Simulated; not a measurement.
# Br2N2Hf2, a composed functional: a self-consistent calculation at fixed positions

Program: an electronic-structure code (development build), plane waves with its own PAW datasets. The cell matches entry 1532008 of the Crystallography Open Database, at 1.039 times its volume per atom.

## Input

Lengths are in Å, energies in eV and positions fractional. Keys for the starting density, mixing and convergence are left out.

```yaml
crystal:
  lattice:
    - [4.168997, 0.0, 0.0]
    - [0.0, 3.606311, 0.0]
    - [0.0, 0.0, 8.754235]
  atoms:
    - { symbol: Br, position: [0.25, 0.25, 0.3393] }
    - { symbol: Br, position: [0.75, 0.75, 0.6607] }
    - { symbol: "N", position: [0.25, 0.25, 0.959] }
    - { symbol: "N", position: [0.75, 0.75, 0.041] }
    - { symbol: Hf, position: [0.25, 0.75, 0.1] }
    - { symbol: Hf, position: [0.75, 0.25, 0.9] }
kpoints:
  mp_grid: { grid: [3, 4, 1], shift: [0, 0, 0] }
magnetization:
  spin_polarized: false
scf:
  occupations: { method: methfessel_paxton, width: 0.0217 }
hamiltonian:
  pseudopotentials: { kind: paw }
  xc: { exchange: pbe, correlation: pbe, exx: { coeff: 0.059 } }
basis:
  ecutwfc: 420
```

## Result

The hybrid ran on the mesh above. Its free energy and density were then corrected to a 4×5×2 mesh, by adding the change that a PBE run showed between the two meshes.

- Free energy: -37786.8784 eV per cell, -6297.8131 eV per atom (its zero depends on the PAW datasets)
- Valence electrons: 76
- k-points at the start of the run: 6
- Spin: not polarised

Electrons near each atom are the smooth valence density's integral over a sphere (radii in Å: Br 1.40, N 1.02, Hf 1.40). The spheres may overlap, only waves up to 11 Å⁻¹ are summed, and the values aren't ionic charges.

| Atom | Electrons |
|---|---|
| Br 1 | 6.12 |
| Br 2 | 6.12 |
| N 3 | 5.03 |
| N 4 | 5.03 |
| Hf 5 | 24.13 |
| Hf 6 | 24.13 |

Long-wave Fourier components of the smooth valence density, as its integral over the cell times exp(-iG·r), in electrons:

| h k l | d, Å | Re | Im |
|---|---|---|---|
| 0 0 1 | 8.754 | 42.2 | 0.00 |
| 0 0 2 | 4.377 | 16.4 | 0.00 |
| 1 0 1 | 3.764 | -27.7 | 0.00 |
| 1 0 -1 | 3.764 | 27.7 | 0.00 |
| 0 1 1 | 3.334 | 17.7 | 0.00 |
| 0 1 -1 | 3.334 | -17.7 | 0.00 |
| 1 0 2 | 3.019 | -24.5 | 0.00 |
| 1 0 -2 | 3.019 | 24.5 | 0.00 |
| 0 1 2 | 2.783 | 39.0 | 0.00 |
| 0 1 -2 | 2.783 | -39.0 | 0.00 |
| 1 1 0 | 2.728 | 21.3 | 0.00 |
| 1 -1 0 | 2.728 | -21.3 | 0.00 |
| 1 1 1 | 2.604 | 21.6 | 0.00 |
| 1 1 -1 | 2.604 | 21.6 | 0.00 |

This state isn't known to be the ground state.
